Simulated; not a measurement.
# S8Mo6Yb, r2SCAN: a self-consistent calculation at fixed positions

Program: an electronic-structure code (development build), plane waves with its own PAW datasets. The cell is strained, with displaced atoms. It was generated, and needn't be a real material. It carries a charge of +1 e.

## Input

Lengths are in Å, energies in eV and positions fractional. Keys for the starting density, mixing and convergence are left out.

```yaml
crystal:
  lattice:
    - [6.52752, -0.119511, 0.036978]
    - [-0.048192, 6.348003, 0.179571]
    - [0.106993, 0.246469, 6.623315]
  atoms:
    - { symbol: S, position: [0.232683, 0.248074, 0.262844] }
    - { symbol: S, position: [0.784808, 0.744024, 0.756966] }
    - { symbol: S, position: [0.370808, 0.116938, 0.755101] }
    - { symbol: S, position: [0.74392, 0.359495, 0.126113] }
    - { symbol: S, position: [0.12694, 0.766245, 0.387242] }
    - { symbol: S, position: [0.625719, 0.859772, 0.235257] }
    - { symbol: S, position: [0.246792, 0.597793, 0.853818] }
    - { symbol: S, position: [0.862182, 0.284996, 0.641255] }
    - { symbol: Mo, position: [0.236181, 0.442993, 0.549918] }
    - { symbol: Mo, position: [0.542956, 0.241474, 0.433908] }
    - { symbol: Mo, position: [0.408366, 0.569762, 0.217716] }
    - { symbol: Mo, position: [0.798029, 0.596495, 0.451308] }
    - { symbol: Mo, position: [0.444108, 0.76696, 0.588366] }
    - { symbol: Mo, position: [0.610786, 0.424294, 0.782236] }
    - { symbol: Yb, position: [0.004884, 0.986596, 0.995324] }
kpoints:
  mp_grid: { grid: [3, 3, 3], shift: [0.0, 0.5, 0.5] }
magnetization:
  spin_polarized: false
scf:
  occupations: { method: fermi_dirac }
  lower_state_search: standard
hamiltonian:
  pseudopotentials: { kind: paw }
  xc: r2scan
total_charge: 1
basis:
  ecutwfc: 500
```

## Result

- Free energy: -50883.0243 eV per cell, -3392.2016 eV per atom (its zero depends on the PAW datasets)
- Energy extrapolated to zero smearing: -50882.8747 eV per cell
- Valence electrons: 155
- k-points at the start of the run: 14
- Spin: not polarised

Electrons near each atom are the smooth valence density's integral over a sphere (radii in Å: S 1.32, Mo 1.40, Yb 1.40). The spheres may overlap, only waves up to 11 Å⁻¹ are summed, and the values aren't ionic charges.

| Atom | Electrons |
|---|---|
| S 1 | 5.67 |
| S 2 | 5.67 |
| S 3 | 5.49 |
| S 4 | 5.42 |
| S 5 | 5.60 |
| S 6 | 5.51 |
| S 7 | 5.59 |
| S 8 | 5.83 |
| Mo 9 | 13.24 |
| Mo 10 | 12.95 |
| Mo 11 | 12.92 |
| Mo 12 | 13.00 |
| Mo 13 | 12.93 |
| Mo 14 | 13.20 |
| Yb 15 | 21.87 |

Long-wave Fourier components of the smooth valence density, as the integral over the cell of the density times exp(-iG·r), in electrons:

| h k l | d, Å | Re | Im |
|---|---|---|---|
| 0 0 1 | 6.613 | -18.1 | 3.31 |
| 1 0 0 | 6.525 | -15.1 | -0.86 |
| 0 1 0 | 6.335 | -20.5 | 3.57 |
| 0 1 1 | 4.733 | 30.7 | -1.53 |
| 1 0 1 | 4.699 | 22.8 | 2.39 |
| 1 -1 0 | 4.608 | 24.1 | -4.87 |
| 1 0 -1 | 4.592 | 29.3 | 1.52 |
| 1 1 0 | 4.485 | 27.1 | 3.01 |
| 0 1 -1 | 4.431 | 27.2 | 0.33 |
| 1 -1 -1 | 3.838 | 17.2 | 3.04 |
| 1 1 1 | 3.824 | 34.5 | -0.72 |
| 1 -1 1 | 3.726 | 25.3 | -3.19 |
| 1 1 -1 | 3.609 | 21.6 | -3.11 |
| 0 0 2 | 3.306 | 11.9 | -0.16 |

This state isn't known to be the ground state.
